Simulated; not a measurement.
# O2Fe2Cl2, a composed functional: a self-consistent calculation at fixed positions

Program: an electronic-structure code (development build), plane waves with its own PAW datasets. The cell is a known structure type with other elements put in, then strained and with its atoms displaced. It was generated, and needn't be a real material.

## Input

Lengths are in Å, energies in eV and positions fractional. Keys for the starting density, mixing and convergence are left out.

```yaml
crystal:
  lattice:
    - [3.536733, 0.034518, 0.020355]
    - [0.034518, 3.636764, -0.029097]
    - [0.034374, -0.049135, 5.796133]
  atoms:
    - { symbol: O, position: [0.085164, 0.969213, 0.984608] }
    - { symbol: O, position: [0.527931, 0.566955, 0.977974] }
    - { symbol: Fe, position: [0.960635, 0.512317, 0.163028], spin: 4.0 }
    - { symbol: Fe, position: [0.501588, 0.016829, 0.849943], spin: 4.0 }
    - { symbol: Cl, position: [0.009725, 0.547539, 0.616961] }
    - { symbol: Cl, position: [0.482105, 0.937585, 0.341746] }
kpoints:
  mp_grid: { grid: [5, 5, 3], shift: [0, 0, 0] }
magnetization:
  spin_polarized: true
scf:
  occupations: { method: fermi_dirac }
hamiltonian:
  pseudopotentials: { kind: paw }
  xc: { preset: r2scan0, exx: 0.076 }
basis:
  ecutwfc: 500
```

## Result

- Free energy: -12273.0013 eV per cell, -2045.5002 eV per atom (its zero depends on the PAW datasets)
- Energy extrapolated to zero smearing: -12273.0005 eV per cell
- Valence electrons: 58
- k-points at the start of the run: 38
- Spin: collinear
- Total spin moment of the cell: about 0.0 μB

Electrons near each atom are the smooth valence density's integral over a sphere (radii in Å: O 0.95, Fe 1.40, Cl 1.28). The spheres may overlap, only waves up to 11 Å⁻¹ are summed, and the values aren't ionic charges. The spin moments are the program's own, from other spheres that don't overlap.

| Atom | Electrons | Spin moment, μB |
|---|---|---|
| O 1 | 5.88 | 0.10 |
| O 2 | 5.84 | -0.06 |
| Fe 3 | 15.36 | -3.68 |
| Fe 4 | 16.27 | 3.45 |
| Cl 5 | 6.31 | 0.01 |
| Cl 6 | 6.35 | -0.10 |

Long-wave Fourier components of the smooth valence density, as its integral over the cell times exp(-iG·r), in electrons:

| h k l | d, Å | Re | Im |
|---|---|---|---|
| 0 0 1 | 5.795 | 19.3 | -0.29 |
| 0 1 0 | 3.636 | 0.12 | 5.63 |
| 1 0 0 | 3.536 | -0.93 | 0.72 |
| 0 1 -1 | 3.103 | 0.00 | -12.5 |
| 0 1 1 | 3.057 | 3.67 | 14.3 |
| 1 0 1 | 3.035 | -0.01 | -12.8 |
| 1 0 -1 | 3.003 | -4.38 | 13.5 |
| 0 0 2 | 2.898 | -0.79 | 2.45 |
| 1 1 0 | 2.560 | -17.9 | -4.56 |
| 1 -1 0 | 2.511 | -17.6 | -5.76 |
| 1 1 -1 | 2.344 | 1.90 | -4.96 |
| 1 1 1 | 2.339 | -4.60 | -2.11 |
| 1 -1 1 | 2.321 | -2.15 | -2.47 |
| 1 -1 -1 | 2.287 | -0.39 | -4.76 |

This state isn't known to be the ground state. A hybrid can settle in a wrong state on a partly filled d or f shell, so these values are doubtful.
